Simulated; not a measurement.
# La2Co2PbC, a composed functional: a self-consistent calculation at fixed positions

Program: an electronic-structure code (development build), plane waves with its own PAW datasets. The cell is a known structure type with other elements put in, then strained and with its atoms displaced. It was generated, and needn't be a real material.

## Input

Lengths are in Å, energies in eV and positions fractional. Keys for the starting density, mixing and convergence are left out.

```yaml
crystal:
  lattice:
    - [-2.340976, 3.290982, 4.850933]
    - [4.481314, -0.067959, -0.046623]
    - [2.241637, 3.311558, -4.910496]
  atoms:
    - { symbol: La, position: [0.191045, 0.683628, 0.807346] }
    - { symbol: La, position: [0.802045, 0.325218, 0.179853] }
    - { symbol: Co, position: [0.298588, 0.993794, 0.296456] }
    - { symbol: Co, position: [0.70998, 0.000321, 0.708372] }
    - { symbol: Pb, position: [0.506472, 0.492175, 0.511104] }
    - { symbol: C, position: [0.006623, 0.004859, 0.000585] }
kpoints:
  mp_grid: { grid: [4, 5, 3], shift: [0.5, 0.0, 0.5] }
magnetization:
  spin_polarized: false
scf:
  occupations: { method: fermi_dirac }
  lower_state_search: "off"
hamiltonian:
  pseudopotentials: { kind: paw }
  xc: { exchange: { slater: 0.62, pbe: 0.38 }, correlation: vwn5 }
total_charge: 1
basis:
  ecutwfc: 420
```

## Result

- Free energy: -34546.2426 eV per cell, -5757.7071 eV per atom (its zero depends on the PAW datasets)
- Energy extrapolated to zero smearing: -34546.1606 eV per cell
- Valence electrons: 73
- k-points at the start of the run: 30
- Spin: not polarised

Electrons near each atom are the smooth valence density's integral over a sphere (radii in Å: La 1.40, Co 1.39, Pb 1.40, C 1.06). The spheres may overlap, only waves up to 11 Å⁻¹ are summed, and the values aren't ionic charges.

| Atom | Electrons |
|---|---|
| La 1 | 8.03 |
| La 2 | 8.03 |
| Co 3 | 16.65 |
| Co 4 | 16.68 |
| Pb 5 | 12.19 |
| C 6 | 3.52 |

Long-wave Fourier components of the smooth valence density, as its integral over the cell times exp(-iG·r), in electrons:

| h k l | d, Å | Re | Im |
|---|---|---|---|
| 0 0 1 | 5.506 | -10.3 | 1.16 |
| 1 0 0 | 5.412 | -11.1 | 0.66 |
| 1 0 -1 | 4.856 | 34.0 | 0.03 |
| 1 -1 -1 | 4.101 | 18.4 | -0.73 |
| 0 1 0 | 4.035 | 16.8 | 0.10 |
| 1 -1 0 | 3.760 | -7.08 | -1.03 |
| 0 1 1 | 3.655 | -5.76 | -0.44 |
| 1 0 1 | 3.300 | -2.44 | 0.50 |
| 2 -1 -1 | 2.983 | 8.64 | 0.05 |
| 0 1 -1 | 2.962 | 7.51 | 0.22 |
| 1 -1 -2 | 2.960 | 9.35 | 0.26 |
| 1 0 -2 | 2.928 | -18.7 | -0.40 |
| 2 0 -1 | 2.885 | -18.4 | 0.15 |
| 1 1 0 | 2.882 | 8.34 | -0.07 |

This state isn't known to be the ground state.
